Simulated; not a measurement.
# Cl8Nb2, PBE: a self-consistent calculation at fixed positions

Program: an electronic-structure code (development build), plane waves with its own PAW datasets. The cell is strained, with displaced atoms. It was generated, and needn't be a real material.

## Input

Lengths are in Å, energies in eV and positions fractional. Keys for the starting density, mixing and convergence are left out.

```yaml
crystal:
  lattice:
    - [0.130938, 6.909038, -0.033727]
    - [4.011703, -3.401125, 4.380294]
    - [4.455418, 3.557337, -4.38423]
  atoms:
    - { symbol: Cl, position: [0.656452, 0.179068, 0.863826] }
    - { symbol: Cl, position: [0.347779, 0.824943, 0.122801] }
    - { symbol: Cl, position: [0.252971, 0.773234, 0.730924] }
    - { symbol: Cl, position: [0.220453, 0.265322, 0.31385] }
    - { symbol: Cl, position: [0.718012, 0.249736, 0.316316] }
    - { symbol: Cl, position: [0.797157, 0.737675, 0.666315] }
    - { symbol: Cl, position: [0.22394, 0.256739, 0.827999] }
    - { symbol: Cl, position: [0.788089, 0.731511, 0.206659] }
    - { symbol: Nb, position: [0.19027, 0.999596, 0.004445] }
    - { symbol: Nb, position: [0.767017, 0.998662, 0.975216] }
kpoints:
  mp_grid: { grid: [4, 3, 3], shift: [0.5, 0.5, 0.5] }
magnetization:
  spin_polarized: false
scf:
  occupations: { method: fermi_dirac }
  lower_state_search: "off"
hamiltonian:
  pseudopotentials: { kind: paw }
  xc: pbe
basis:
  ecutwfc: 420
```

## Result

- Free energy: -17751.1335 eV per cell, -1775.1134 eV per atom (its zero depends on the PAW datasets)
- Energy extrapolated to zero smearing: -17751.1155 eV per cell
- Valence electrons: 82
- k-points at the start of the run: 18
- Spin: not polarised

Electrons near each atom are the smooth valence density's integral over a sphere (radii in Å: Cl 1.28, Nb 1.40). The spheres may overlap, only waves up to 11 Å⁻¹ are summed, and the values aren't ionic charges.

| Atom | Electrons |
|---|---|
| Cl 1 | 6.41 |
| Cl 2 | 6.39 |
| Cl 3 | 6.33 |
| Cl 4 | 6.17 |
| Cl 5 | 6.15 |
| Cl 6 | 6.18 |
| Cl 7 | 6.30 |
| Cl 8 | 6.21 |
| Nb 9 | 11.61 |
| Nb 10 | 11.43 |

Long-wave Fourier components of the smooth valence density, as the integral over the cell of the density times exp(-iG·r), in electrons:

| h k l | d, Å | Re | Im |
|---|---|---|---|
| 0 0 1 | 6.187 | 25.3 | 1.18 |
| 0 1 0 | 5.968 | 25.3 | -0.15 |
| 1 0 1 | 5.449 | 2.87 | -2.06 |
| 1 -1 1 | 5.442 | -1.25 | 0.18 |
| 1 0 0 | 5.390 | 2.21 | 0.48 |
| 1 -1 0 | 5.254 | 4.04 | -2.47 |
| 0 1 -1 | 4.365 | 24.1 | -2.16 |
| 0 1 1 | 4.229 | 17.7 | 2.71 |
| 1 -1 2 | 3.459 | -4.13 | 0.91 |
| 2 -1 1 | 3.453 | -13.3 | -6.77 |
| 1 0 2 | 3.426 | 0.57 | -0.30 |
| 1 0 -1 | 3.382 | -1.22 | -2.80 |
| 1 1 0 | 3.356 | -0.60 | 1.00 |
| 1 1 1 | 3.338 | -0.33 | 0.67 |

This state isn't known to be the ground state.
